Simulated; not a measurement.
# Ag2Al, PBEsol: a self-consistent calculation at fixed positions

Program: an electronic-structure code (development build), plane waves with its own PAW datasets. The cell is a crystal's, with a point defect. It was generated, and needn't be a real material.

## Input

Lengths are in Å, energies in eV and positions fractional. Keys for the starting density, mixing and convergence are left out.

```yaml
crystal:
  lattice:
    - [-0.003027, 3.469886, 3.431736]
    - [3.431664, 0.010842, 3.417867]
    - [3.426958, 3.451311, 0.015548]
  atoms:
    - { symbol: Ag, position: [0.247048, 0.258189, 0.234369] }
    - { symbol: Ag, position: [0.736528, 0.848118, 0.715149] }
    - { symbol: Al, position: [0.036965, 0.0108, 0.938656] }
kpoints:
  mp_grid: { grid: [5, 5, 5], shift: [0.5, 0.0, 0.5] }
magnetization:
  spin_polarized: false
scf:
  occupations: { method: fermi_dirac }
  lower_state_search: "off"
hamiltonian:
  pseudopotentials: { kind: paw }
  xc: pbesol
basis:
  ecutwfc: 420
```

## Result

- Free energy: -15567.3146 eV per cell, -5189.1049 eV per atom (its zero depends on the PAW datasets)
- Energy extrapolated to zero smearing: -15567.2960 eV per cell
- Valence electrons: 41
- k-points at the start of the run: 63
- Spin: not polarised

Electrons near each atom are the smooth valence density's integral over a sphere (radii in Å: Ag 1.40, Al 1.40). The spheres may overlap, only waves up to 11 Å⁻¹ are summed, and the values aren't ionic charges.

| Atom | Electrons |
|---|---|
| Ag 1 | 17.88 |
| Ag 2 | 17.89 |
| Al 3 | 1.71 |

Long-wave Fourier components of the smooth valence density, as its integral over the cell times exp(-iG·r), in electrons:

| h k l | d, Å | Re | Im |
|---|---|---|---|
| 1 0 0 | 3.979 | 0.00 | -0.31 |
| 1 1 1 | 3.974 | -4.55 | 0.80 |
| 0 1 0 | 3.958 | 8.84 | -2.77 |
| 0 0 1 | 3.951 | -0.85 | 0.11 |
| 1 0 1 | 3.455 | -26.2 | -5.62 |
| 0 1 1 | 3.431 | -25.7 | 4.97 |
| 1 1 0 | 3.417 | -24.8 | 7.18 |
| 2 1 1 | 2.440 | 20.8 | -1.51 |
| 1 -1 0 | 2.437 | 18.7 | 7.52 |
| 1 1 2 | 2.432 | 20.9 | 0.74 |
| 1 2 1 | 2.422 | 16.8 | -8.24 |
| 1 0 -1 | 2.420 | 20.8 | -2.26 |
| 0 1 -1 | 2.419 | 17.4 | -9.35 |
| 2 0 1 | 2.086 | 2.03 | 0.58 |

This state isn't known to be the ground state.
